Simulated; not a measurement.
# Mn2P2Li2, B3LYP: a self-consistent calculation at fixed positions

Program: an electronic-structure code (development build), plane waves with its own PAW datasets. The cell matches entry 1534138 of the Crystallography Open Database, at 0.981 times its volume per atom.

## Input

Lengths are in Å, energies in eV and positions fractional. Keys for the starting density, mixing and convergence are left out.

```yaml
crystal:
  lattice:
    - [4.10703948, 0.0, 0.0]
    - [0.0, 4.10703948, 0.0]
    - [0.0, 0.0, 5.91958243]
  atoms:
    - { symbol: Mn, position: [0.0, 0.0, 0.0], spin: 4.5 }
    - { symbol: Mn, position: [0.5, 0.5, 0.0], spin: -4.5 }
    - { symbol: P, position: [0.0, 0.5, 0.7638] }
    - { symbol: P, position: [0.5, 0.0, 0.2362] }
    - { symbol: Li, position: [0.0, 0.0, 0.5] }
    - { symbol: Li, position: [0.5, 0.5, 0.5] }
kpoints:
  mp_grid: { grid: [2, 2, 1], shift: [0, 0, 0] }
magnetization:
  spin_polarized: true
scf:
  occupations: { method: gaussian, width: 0.0128 }
hamiltonian:
  pseudopotentials: { kind: paw }
  xc: b3lyp
total_charge: 1
basis:
  ecutwfc: 420
```

## Result

The hybrid ran on the mesh above. Its free energy and density were then corrected to a 5×5×3 mesh, by adding the change that a BLYP run showed between the two meshes.

- Free energy: -9751.2895 eV per cell, -1625.2149 eV per atom (its zero depends on the PAW datasets)
- Valence electrons: 45
- Spin: collinear
- Total spin moment of the cell: about 0.0 μB

Electrons near each atom are the smooth valence density's integral over a sphere (radii in Å: Mn 1.40, P 1.39, Li 1.40). The spheres may overlap, only waves up to 11 Å⁻¹ are summed, and the values aren't ionic charges. The spin moments are the program's own, from other spheres that don't overlap.

| Atom | Electrons | Spin moment, μB |
|---|---|---|
| Mn 1 | 14.13 | 3.93 |
| Mn 2 | 14.13 | -3.93 |
| P 3 | 4.60 | -0.02 |
| P 4 | 4.60 | 0.02 |
| Li 5 | 2.70 | -0.02 |
| Li 6 | 2.70 | 0.02 |

Long-wave Fourier components of the smooth valence density, as its integral over the cell times exp(-iG·r), in electrons:

| h k l | d, Å | Re | Im |
|---|---|---|---|
| 0 0 1 | 5.920 | 22.4 | 0.00 |
| 0 1 1 | 3.374 | 0.00 | -4.59 |
| 0 1 -1 | 3.374 | 0.00 | 4.59 |
| 1 0 1 | 3.374 | 0.00 | 4.58 |
| 1 0 -1 | 3.374 | 0.00 | -4.58 |
| 0 0 2 | 2.960 | 20.7 | 0.00 |
| 1 1 0 | 2.904 | 20.4 | 0.00 |
| 1 -1 0 | 2.904 | 20.4 | 0.00 |
| 1 1 1 | 2.607 | 15.1 | 0.00 |
| 1 1 -1 | 2.607 | 15.1 | 0.00 |
| 1 -1 1 | 2.607 | 15.1 | 0.00 |
| 1 -1 -1 | 2.607 | 15.1 | 0.00 |
| 0 1 2 | 2.401 | 0.00 | -0.41 |
| 0 1 -2 | 2.401 | 0.00 | 0.41 |

This state isn't known to be the ground state.
